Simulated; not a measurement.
# Cr8Sc4, r2SCAN: a self-consistent calculation at fixed positions

Program: an electronic-structure code (development build), plane waves with its own PAW datasets. The cell is a known structure type with other elements put in, then strained and with its atoms displaced. It was generated, and needn't be a real material.

## Input

Lengths are in Å, energies in eV and positions fractional. Keys for the starting density, mixing and convergence are left out.

```yaml
crystal:
  lattice:
    - [5.207434, 0.005283, -0.000571]
    - [-2.599141, 4.512733, 0.003189]
    - [-0.000927, 0.005442, 8.484966]
  atoms:
    - { symbol: Cr, position: [0.860713, 0.678697, 0.253326] }
    - { symbol: Cr, position: [0.156869, 0.81392, 0.761742] }
    - { symbol: Cr, position: [0.333313, 0.183552, 0.236168] }
    - { symbol: Cr, position: [0.17953, 0.330332, 0.757511] }
    - { symbol: Cr, position: [0.877348, 0.204217, 0.25481] }
    - { symbol: Cr, position: [0.633382, 0.814453, 0.741582] }
    - { symbol: Cr, position: [0.985774, 0.002485, 0.995446] }
    - { symbol: Cr, position: [0.99909, 0.994368, 0.487853] }
    - { symbol: Sc, position: [0.321145, 0.648464, 0.066016] }
    - { symbol: Sc, position: [0.675966, 0.362681, 0.576347] }
    - { symbol: Sc, position: [0.377333, 0.703061, 0.425071] }
    - { symbol: Sc, position: [0.663568, 0.32283, 0.941012] }
kpoints:
  mp_grid: { grid: [4, 4, 2], shift: [0.0, 0.0, 0.5] }
magnetization:
  spin_polarized: false
scf:
  occupations: { method: fermi_dirac, width: 0.0295 }
  lower_state_search: "off"
hamiltonian:
  pseudopotentials: { kind: paw }
  xc: r2scan
basis:
  ecutwfc: 500
```

## Result

- Free energy: -35617.8209 eV per cell, -2968.1517 eV per atom (its zero depends on the PAW datasets)
- Energy extrapolated to zero smearing: -35617.7980 eV per cell
- Valence electrons: 156
- k-points at the start of the run: 16
- Spin: not polarised

Electrons near each atom are the smooth valence density's integral over a sphere (radii in Å: Cr 1.40, Sc 1.40). The spheres may overlap, only waves up to 11 Å⁻¹ are summed, and the values aren't ionic charges.

| Atom | Electrons |
|---|---|
| Cr 1 | 13.49 |
| Cr 2 | 13.42 |
| Cr 3 | 13.47 |
| Cr 4 | 13.45 |
| Cr 5 | 13.52 |
| Cr 6 | 13.44 |
| Cr 7 | 13.46 |
| Cr 8 | 13.42 |
| Sc 9 | 9.57 |
| Sc 10 | 9.51 |
| Sc 11 | 9.53 |
| Sc 12 | 9.54 |

Long-wave Fourier components of the smooth valence density, as its integral over the cell times exp(-iG·r), in electrons:

| h k l | d, Å | Re | Im |
|---|---|---|---|
| 0 0 1 | 8.485 | 2.11 | -0.97 |
| 0 1 0 | 4.515 | 13.1 | 1.02 |
| 1 0 0 | 4.515 | 19.0 | -2.23 |
| 1 -1 0 | 4.507 | 19.1 | 1.58 |
| 0 0 2 | 4.242 | -24.2 | 2.55 |
| 0 1 1 | 3.988 | -10.8 | -4.49 |
| 1 0 1 | 3.987 | 8.02 | -9.31 |
| 1 0 -1 | 3.985 | -5.17 | 2.31 |
| 0 1 -1 | 3.984 | 9.38 | -3.07 |
| 1 -1 -1 | 3.982 | 6.14 | 1.53 |
| 1 -1 1 | 3.979 | -8.54 | -1.06 |
| 0 1 2 | 3.094 | 3.40 | 4.15 |
| 1 0 2 | 3.092 | -0.11 | 9.16 |
| 1 0 -2 | 3.091 | -1.84 | 1.56 |

This state isn't known to be the ground state.
